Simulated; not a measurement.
# K2S2Rb2, LDA: a self-consistent calculation at fixed positions

Program: an electronic-structure code (development build), plane waves with its own PAW datasets. The cell is a known structure type with other elements put in, at an estimated volume, with no exact symmetry. It was generated, and needn't be a real material.

## Input

Lengths are in Å, energies in eV and positions fractional. Keys for the starting density, mixing and convergence are left out.

```yaml
crystal:
  lattice:
    - [4.84062671, 0.01152312, -0.00189768]
    - [0.01152312, 4.92605257, -0.00164079]
    - [-0.00311203, -0.00269167, 8.23143857]
  atoms:
    - { symbol: K, position: [0.958615, 0.024516, 0.001122] }
    - { symbol: K, position: [0.52268, 0.538789, 0.038799] }
    - { symbol: S, position: [0.00088, 0.443726, 0.195313] }
    - { symbol: S, position: [0.556878, 0.949931, 0.826718] }
    - { symbol: Rb, position: [0.987201, 0.588339, 0.663931] }
    - { symbol: Rb, position: [0.542835, 0.044632, 0.352007] }
kpoints:
  mp_grid: { grid: [4, 4, 3], shift: [0.5, 0.0, 0.0] }
magnetization:
  spin_polarized: false
scf:
  occupations: { method: fermi_dirac }
  lower_state_search: "off"
hamiltonian:
  pseudopotentials: { kind: paw }
  xc: lda
basis:
  ecutwfc: 420
```

## Result

- Free energy: -11077.7034 eV per cell, -1846.2839 eV per atom (its zero depends on the PAW datasets)
- Energy extrapolated to zero smearing: -11077.7034 eV per cell
- Valence electrons: 48
- k-points at the start of the run: 24
- Spin: not polarised

Electrons near each atom are the smooth valence density's integral over a sphere (radii in Å: K 1.40, S 1.32, Rb 1.40). The spheres may overlap, only waves up to 11 Å⁻¹ are summed, and the values aren't ionic charges.

| Atom | Electrons |
|---|---|
| K 1 | 8.10 |
| K 2 | 8.02 |
| S 3 | 5.30 |
| S 4 | 5.33 |
| Rb 5 | 7.45 |
| Rb 6 | 7.44 |

Long-wave Fourier components of the smooth valence density, as the integral over the cell of the density times exp(-iG·r), in electrons:

| h k l | d, Å | Re | Im |
|---|---|---|---|
| 0 0 1 | 8.231 | 11.8 | -1.87 |
| 0 1 0 | 4.926 | 0.89 | 2.05 |
| 1 0 0 | 4.841 | 0.36 | 6.54 |
| 0 1 -1 | 4.228 | 6.19 | -0.13 |
| 0 1 1 | 4.226 | -6.08 | 0.18 |
| 1 0 -1 | 4.174 | 0.26 | -1.28 |
| 1 0 1 | 4.171 | -0.29 | 5.36 |
| 0 0 2 | 4.116 | 1.97 | -1.86 |
| 1 1 0 | 3.461 | -4.17 | 2.25 |
| 1 -1 0 | 3.445 | -3.74 | 3.15 |
| 1 1 -1 | 3.191 | 13.6 | -2.54 |
| 1 1 1 | 3.189 | 10.7 | -5.72 |
| 1 -1 -1 | 3.178 | 10.9 | 5.50 |
| 1 -1 1 | 3.177 | 14.3 | 4.95 |

This state isn't known to be the ground state.
